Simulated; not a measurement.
# Y2Ge2Ti2, a composed functional: a self-consistent calculation at fixed positions

Program: an electronic-structure code (development build), plane waves with its own PAW datasets. The cell is strained, with displaced atoms. It was generated, and needn't be a real material.

## Input

Lengths are in Å, energies in eV and positions fractional. Keys for the starting density, mixing and convergence are left out.

```yaml
crystal:
  lattice:
    - [3.947175, 2.8e-05, -0.000765]
    - [2.8e-05, 3.947393, -0.000678]
    - [-0.001442, -0.001278, 7.438359]
  atoms:
    - { symbol: "Y", position: [0.26737, 0.247041, 0.654394] }
    - { symbol: "Y", position: [0.745516, 0.712117, 0.316416] }
    - { symbol: Ge, position: [0.239539, 0.293129, 0.256807] }
    - { symbol: Ge, position: [0.745417, 0.710628, 0.721505] }
    - { symbol: Ti, position: [0.755187, 0.251739, 0.011452] }
    - { symbol: Ti, position: [0.274147, 0.742648, 0.981404] }
kpoints:
  mp_grid: { grid: [5, 5, 3], shift: [0.5, 0.5, 0.5] }
magnetization:
  spin_polarized: false
scf:
  occupations: { method: fermi_dirac }
  lower_state_search: "off"
hamiltonian:
  pseudopotentials: { kind: paw }
  xc: { exchange: { slater: 0.35, b88: 0.65 }, correlation: pbesol }
basis:
  ecutwfc: 420
```

## Result

- Free energy: -21128.4304 eV per cell, -3521.4051 eV per atom (its zero depends on the PAW datasets)
- Energy extrapolated to zero smearing: -21128.3460 eV per cell
- Valence electrons: 74
- k-points at the start of the run: 38
- Spin: not polarised

Electrons near each atom are the smooth valence density's integral over a sphere (radii in Å: Y 1.40, Ge 1.40, Ti 1.40). The spheres may overlap, only waves up to 11 Å⁻¹ are summed, and the values aren't ionic charges.

| Atom | Electrons |
|---|---|
| Y 1 | 9.04 |
| Y 2 | 9.16 |
| Ge 3 | 13.35 |
| Ge 4 | 13.25 |
| Ti 5 | 11.01 |
| Ti 6 | 10.99 |

Long-wave Fourier components of the smooth valence density, as its integral over the cell times exp(-iG·r), in electrons:

| h k l | d, Å | Re | Im |
|---|---|---|---|
| 0 0 1 | 7.438 | 9.63 | -0.56 |
| 0 1 0 | 3.947 | -7.83 | -0.12 |
| 1 0 0 | 3.947 | -1.60 | 0.19 |
| 0 0 2 | 3.719 | -11.2 | -3.42 |
| 0 1 -1 | 3.487 | 11.8 | -2.07 |
| 1 0 -1 | 3.487 | 8.09 | 1.24 |
| 0 1 1 | 3.486 | -10.5 | 1.32 |
| 1 0 1 | 3.486 | -9.09 | -1.90 |
| 1 1 0 | 2.791 | -13.9 | -2.48 |
| 1 -1 0 | 2.791 | 13.9 | 0.97 |
| 0 1 -2 | 2.707 | 11.1 | -0.60 |
| 1 0 -2 | 2.707 | 0.30 | -0.95 |
| 0 1 2 | 2.707 | -1.35 | -1.35 |
| 1 0 2 | 2.706 | -1.99 | -0.49 |

This state isn't known to be the ground state.
